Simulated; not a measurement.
# V2Te2, PBE +U: a self-consistent calculation at fixed positions

Program: an electronic-structure code (development build), plane waves with its own PAW datasets. The cell is a known structure type with other elements put in, at an estimated volume. It was generated, and needn't be a real material.

## Input

Lengths are in Å, energies in eV and positions fractional. Keys for the starting density, mixing and convergence are left out.

```yaml
crystal:
  lattice:
    - [3.22327918, 3.22327918, 0.0]
    - [-3.22327918, 3.22327918, 0.0]
    - [0.0, 0.0, 6.44655837]
  atoms:
    - { symbol: V, position: [0.0, 0.0, 0.0], spin: 3.0 }
    - { symbol: V, position: [0.5, 0.5, 0.5], spin: 3.0 }
    - { symbol: Te, position: [0.5, 0.0, 0.25] }
    - { symbol: Te, position: [0.0, 0.5, 0.75] }
kpoints:
  mp_grid: { grid: [4, 4, 3], shift: [0.5, 0.5, 0.5] }
magnetization:
  spin_polarized: true
scf:
  occupations: { method: fermi_dirac, width: 0.0206 }
hamiltonian:
  pseudopotentials: { kind: paw }
  xc: pbe
  hubbard:
    projectors: all-electron-ortho-atomic
    sites: [{ species: V, l: d, u_eff: 6.77 }]
basis:
  ecutwfc: 420
```

## Result

- Free energy: -19779.3784 eV per cell, -4944.8446 eV per atom (its zero depends on the PAW datasets)
- Energy extrapolated to zero smearing: -19779.3784 eV per cell
- Valence electrons: 58
- k-points at the start of the run: 24 (the crystal's symmetry wasn't imposed)
- Spin: collinear
- Total spin moment of the cell: about 6.0 μB

Electrons near each atom are the smooth valence density's integral over a sphere (radii in Å: V 1.40, Te 1.40). The spheres may overlap, only waves up to 11 Å⁻¹ are summed, and the values aren't ionic charges. The spin moments are the program's own, from other spheres that don't overlap.

| Atom | Electrons | Spin moment, μB |
|---|---|---|
| V 1 | 11.66 | 2.68 |
| V 2 | 11.66 | 2.68 |
| Te 3 | 14.32 | -0.06 |
| Te 4 | 14.32 | -0.06 |

Long-wave Fourier components of the smooth valence density, as the integral over the cell of the density times exp(-iG·r), in electrons:

| h k l | d, Å | Re | Im |
|---|---|---|---|
| 0 1 0 | 4.558 | 0.00 | 0.11 |
| 0 1 1 | 3.722 | 18.7 | -22.4 |
| 0 1 -1 | 3.722 | 18.7 | 22.4 |
| 1 0 1 | 3.722 | 18.8 | 22.3 |
| 1 0 -1 | 3.722 | 18.8 | -22.3 |
| 0 0 2 | 3.223 | -2.66 | -0.08 |
| 1 1 0 | 3.223 | -2.67 | 0.00 |
| 1 -1 0 | 3.223 | -2.67 | 0.00 |
| 1 1 1 | 2.883 | 0.06 | 0.06 |
| 1 1 -1 | 2.883 | -0.06 | 0.06 |
| 1 -1 1 | 2.883 | -0.06 | -0.06 |
| 1 -1 -1 | 2.883 | 0.06 | -0.06 |
| 0 1 2 | 2.632 | 0.05 | 0.05 |
| 0 1 -2 | 2.632 | -0.05 | 0.05 |

This state isn't known to be the ground state.
